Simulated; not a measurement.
# CuTe2, r2SCAN: a self-consistent calculation at fixed positions

Program: an electronic-structure code (development build), plane waves with its own PAW datasets. The cell is a known structure type with other elements put in, at an estimated volume. It was generated, and needn't be a real material.

## Input

Lengths are in Å, energies in eV and positions fractional. Keys for the starting density, mixing and convergence are left out.

```yaml
crystal:
  lattice:
    - [2.01071021, 3.48265188, 0.0]
    - [-2.01071021, 3.48265188, 0.0]
    - [0.0, 0.0, 5.10964055]
  atoms:
    - { symbol: Cu, position: [0.0, 0.0, 0.0] }
    - { symbol: Te, position: [0.3333, 0.3334, 0.25] }
    - { symbol: Te, position: [0.6667, 0.6666, 0.75] }
kpoints:
  mp_grid: { grid: [5, 5, 4], shift: [0.0, 0.0, 0.0] }
magnetization:
  spin_polarized: false
scf:
  occupations: { method: fermi_dirac }
  lower_state_search: "off"
hamiltonian:
  pseudopotentials: { kind: paw }
  xc: r2scan
basis:
  ecutwfc: 500
```

## Result

- Free energy: -20620.7622 eV per cell, -6873.5874 eV per atom (its zero depends on the PAW datasets)
- Energy extrapolated to zero smearing: -20620.7333 eV per cell
- Valence electrons: 51
- k-points at the start of the run: 33
- Spin: not polarised

Electrons near each atom are the smooth valence density's integral over a sphere (radii in Å: Cu 1.40, Te 1.40). The spheres may overlap, only waves up to 11 Å⁻¹ are summed, and the values aren't ionic charges.

| Atom | Electrons |
|---|---|
| Cu 1 | 18.66 |
| Te 2 | 14.08 |
| Te 3 | 14.08 |

Long-wave Fourier components of the smooth valence density, as the integral over the cell of the density times exp(-iG·r), in electrons:

| h k l | d, Å | Re | Im |
|---|---|---|---|
| 0 0 1 | 5.110 | 17.1 | 0.00 |
| 0 1 0 | 3.483 | 4.96 | 0.00 |
| 1 0 0 | 3.483 | 4.97 | 0.00 |
| 1 1 0 | 3.483 | 4.97 | 0.00 |
| 0 1 1 | 2.878 | -1.34 | 0.00 |
| 0 1 -1 | 2.878 | 29.9 | 0.00 |
| 1 0 1 | 2.878 | -1.35 | 0.00 |
| 1 0 -1 | 2.878 | 29.9 | 0.00 |
| 1 1 1 | 2.878 | 29.9 | 0.00 |
| 1 1 -1 | 2.878 | -1.35 | 0.00 |
| 0 0 2 | 2.555 | -2.65 | 0.00 |
| 0 1 2 | 2.060 | 17.8 | 0.00 |
| 0 1 -2 | 2.060 | 17.9 | 0.00 |
| 1 0 2 | 2.060 | 17.8 | 0.00 |

This state isn't known to be the ground state.
